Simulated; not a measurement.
# Fe2Ce2As2, PBE: a self-consistent calculation at fixed positions

Program: an electronic-structure code (development build), plane waves with its own PAW datasets. The cell is a known structure type with other elements put in, then strained and with its atoms displaced. It was generated, and needn't be a real material.

## Input

Lengths are in Å, energies in eV and positions fractional. Keys for the starting density, mixing and convergence are left out.

```yaml
crystal:
  lattice:
    - [4.242214, 0.07852, -0.034186]
    - [0.07852, 4.342704, -0.013039]
    - [-0.05748, -0.021925, 7.139806]
  atoms:
    - { symbol: Fe, position: [0.031538, 0.95831, 0.993536] }
    - { symbol: Fe, position: [0.457912, 0.493784, 0.987099] }
    - { symbol: Ce, position: [0.515194, 0.031484, 0.744585] }
    - { symbol: Ce, position: [0.99985, 0.506871, 0.234806] }
    - { symbol: As, position: [0.46585, 0.019254, 0.256915] }
    - { symbol: As, position: [0.989276, 0.52964, 0.777027] }
kpoints:
  mp_grid: { grid: [4, 4, 3], shift: [0.5, 0.5, 0.5] }
magnetization:
  spin_polarized: false
scf:
  occupations: { method: fermi_dirac }
  lower_state_search: "off"
hamiltonian:
  pseudopotentials: { kind: paw }
  xc: pbe
basis:
  ecutwfc: 420
```

## Result

- Free energy: -31827.1959 eV per cell, -5304.5326 eV per atom (its zero depends on the PAW datasets)
- Energy extrapolated to zero smearing: -31827.0459 eV per cell
- Valence electrons: 86
- k-points at the start of the run: 24
- Spin: not polarised

Electrons near each atom are the smooth valence density's integral over a sphere (radii in Å: Fe 1.40, Ce 1.40, As 1.40). The spheres may overlap, only waves up to 11 Å⁻¹ are summed, and the values aren't ionic charges.

| Atom | Electrons |
|---|---|
| Fe 1 | 15.85 |
| Fe 2 | 15.83 |
| Ce 3 | 9.49 |
| Ce 4 | 9.52 |
| As 5 | 14.08 |
| As 6 | 14.23 |

Long-wave Fourier components of the smooth valence density, as its integral over the cell times exp(-iG·r), in electrons:

| h k l | d, Å | Re | Im |
|---|---|---|---|
| 0 0 1 | 7.139 | 32.4 | 1.66 |
| 0 1 0 | 4.340 | -0.45 | 2.65 |
| 1 0 0 | 4.240 | 0.47 | -7.26 |
| 0 1 -1 | 3.718 | -1.54 | 13.9 |
| 0 1 1 | 3.700 | -5.61 | -7.28 |
| 1 0 -1 | 3.671 | 6.81 | -15.1 |
| 1 0 1 | 3.620 | 0.00 | 3.93 |
| 0 0 2 | 3.570 | -8.67 | 6.26 |
| 1 1 0 | 3.090 | -6.95 | 6.16 |
| 1 -1 0 | 2.979 | -6.64 | -9.02 |
| 1 1 -1 | 2.852 | 23.5 | 2.69 |
| 1 1 1 | 2.820 | 16.8 | 5.91 |
| 0 1 -2 | 2.765 | -0.26 | 5.01 |
| 1 -1 -1 | 2.756 | 19.4 | -3.85 |

This state isn't known to be the ground state.
